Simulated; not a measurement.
# Se2Ge2Hf2FeI2, PBE: a self-consistent calculation at fixed positions

Program: an electronic-structure code (development build), plane waves with its own PAW datasets. The cell is a stack of two films. It was generated, and needn't be a real material.

## Input

Lengths are in Å, energies in eV and positions fractional. Keys for the starting density, mixing and convergence are left out.

```yaml
crystal:
  lattice:
    - [3.782945, 0.00092, 0.00089]
    - [0.001779, 7.393398, -0.015487]
    - [0.001876, -0.016888, 7.886434]
  atoms:
    - { symbol: Se, position: [0.705916, 0.688117, 0.362672] }
    - { symbol: Se, position: [0.170279, 0.444065, 0.111569] }
    - { symbol: Ge, position: [0.180816, 0.088149, 0.362922] }
    - { symbol: Ge, position: [0.655221, 0.054687, 0.114709] }
    - { symbol: Hf, position: [0.726932, 0.35704, 0.356464] }
    - { symbol: Hf, position: [0.253655, 0.79332, 0.118677] }
    - { symbol: Fe, position: [0.987618, 0.405765, 0.62233] }
    - { symbol: I, position: [0.427725, 0.660476, 0.754454] }
    - { symbol: I, position: [0.932362, 0.158603, 0.879525] }
kpoints:
  mp_grid: { grid: [5, 3, 3], shift: [0.0, 0.5, 0.0] }
magnetization:
  spin_polarized: true
scf:
  occupations: { method: fermi_dirac }
hamiltonian:
  pseudopotentials: { kind: paw }
  xc: pbe
basis:
  ecutwfc: 420
```

## Result

- Free energy: -70475.6089 eV per cell, -7830.6232 eV per atom (its zero depends on the PAW datasets)
- Energy extrapolated to zero smearing: -70475.5167 eV per cell
- Valence electrons: 162
- k-points at the start of the run: 23
- Spin: collinear
- Total spin moment of the cell: about 2.2 μB

Electrons near each atom are the smooth valence density's integral over a sphere (radii in Å: Se 1.40, Ge 1.40, Hf 1.40, Fe 1.40, I 1.40). The spheres may overlap, only waves up to 11 Å⁻¹ are summed, and the values aren't ionic charges. The spin moments are the program's own, from other spheres that don't overlap.

| Atom | Electrons | Spin moment, μB |
|---|---|---|
| Se 1 | 15.16 | 0.01 |
| Se 2 | 15.16 | 0.00 |
| Ge 3 | 12.88 | -0.01 |
| Ge 4 | 13.44 | 0.00 |
| Hf 5 | 24.27 | -0.15 |
| Hf 6 | 23.99 | 0.00 |
| Fe 7 | 15.39 | 2.43 |
| I 8 | 15.11 | 0.03 |
| I 9 | 15.26 | 0.01 |

Long-wave Fourier components of the smooth valence density, as its integral over the cell times exp(-iG·r), in electrons:

| h k l | d, Å | Re | Im |
|---|---|---|---|
| 0 0 1 | 7.886 | 6.58 | -38.4 |
| 0 1 0 | 7.393 | -17.2 | -6.48 |
| 0 1 -1 | 5.405 | 20.5 | 19.6 |
| 0 1 1 | 5.382 | 23.8 | 6.66 |
| 0 0 2 | 3.943 | -14.4 | -0.49 |
| 1 0 0 | 3.783 | 10.5 | 0.79 |
| 0 2 0 | 3.697 | -12.4 | 2.51 |
| 0 1 -2 | 3.485 | -14.0 | -12.5 |
| 0 1 2 | 3.473 | 29.6 | -2.75 |
| 1 0 1 | 3.412 | 2.24 | -18.5 |
| 1 0 -1 | 3.410 | -4.58 | -32.6 |
| 1 1 0 | 3.368 | 21.3 | -33.9 |
| 1 -1 0 | 3.367 | -28.5 | 20.5 |
| 0 2 -1 | 3.353 | -17.6 | -8.93 |

This state isn't known to be the ground state.
